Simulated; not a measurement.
# RuNaO2, a composed functional: a self-consistent calculation at fixed positions

Program: an electronic-structure code (development build), plane waves with its own PAW datasets. The cell is strained, with displaced atoms. It was generated, and needn't be a real material.

## Input

Lengths are in Å, energies in eV and positions fractional. Keys for the starting density, mixing and convergence are left out.

```yaml
crystal:
  lattice:
    - [1.559201, 2.708319, 0.001389]
    - [-1.470152, 2.656907, -0.000355]
    - [-0.026506, -1.787319, 5.708188]
  atoms:
    - { symbol: Ru, position: [0.543391, 0.50082, 0.527347] }
    - { symbol: Na, position: [0.907411, 0.010238, 0.993179] }
    - { symbol: O, position: [0.184195, 0.32116, 0.705206] }
    - { symbol: O, position: [0.757169, 0.775708, 0.348873] }
kpoints:
  mp_grid: { grid: [7, 7, 3], shift: [0.0, 0.5, 0.0] }
magnetization:
  spin_polarized: false
scf:
  occupations: { method: fermi_dirac }
  lower_state_search: "off"
hamiltonian:
  pseudopotentials: { kind: paw }
  xc: { exchange: rpw86, correlation: lyp }
basis:
  ecutwfc: 420
```

## Result

- Free energy: -8561.9187 eV per cell, -2140.4797 eV per atom (its zero depends on the PAW datasets)
- Energy extrapolated to zero smearing: -8561.8476 eV per cell
- Valence electrons: 37
- k-points at the start of the run: 74
- Spin: not polarised

Electrons near each atom are the smooth valence density's integral over a sphere (radii in Å: Ru 1.40, Na 1.40, O 0.95). The spheres may overlap, only waves up to 11 Å⁻¹ are summed, and the values aren't ionic charges.

| Atom | Electrons |
|---|---|
| Ru 1 | 15.77 |
| Na 2 | 8.38 |
| O 3 | 5.80 |
| O 4 | 5.75 |

Long-wave Fourier components of the smooth valence density, as the integral over the cell of the density times exp(-iG·r), in electrons:

| h k l | d, Å | Re | Im |
|---|---|---|---|
| 0 0 1 | 5.708 | -10.2 | 3.50 |
| 0 0 2 | 2.854 | 9.84 | -0.68 |
| 1 1 -1 | 2.649 | 0.02 | 3.94 |
| 1 0 0 | 2.644 | -1.12 | 6.07 |
| 0 1 0 | 2.570 | -3.18 | -0.01 |
| 1 1 0 | 2.559 | 5.41 | 1.77 |
| 1 0 -1 | 2.553 | 6.16 | -0.36 |
| 0 1 -1 | 2.488 | 7.50 | 1.55 |
| 1 1 -2 | 2.272 | 17.1 | 3.98 |
| 1 0 1 | 2.270 | 16.7 | 0.44 |
| 0 1 1 | 2.221 | 18.4 | -4.36 |
| 1 1 1 | 2.112 | 2.03 | 4.80 |
| 1 0 -2 | 2.107 | 1.96 | 4.22 |
| 0 1 -2 | 2.072 | 5.03 | -2.69 |

This state isn't known to be the ground state.
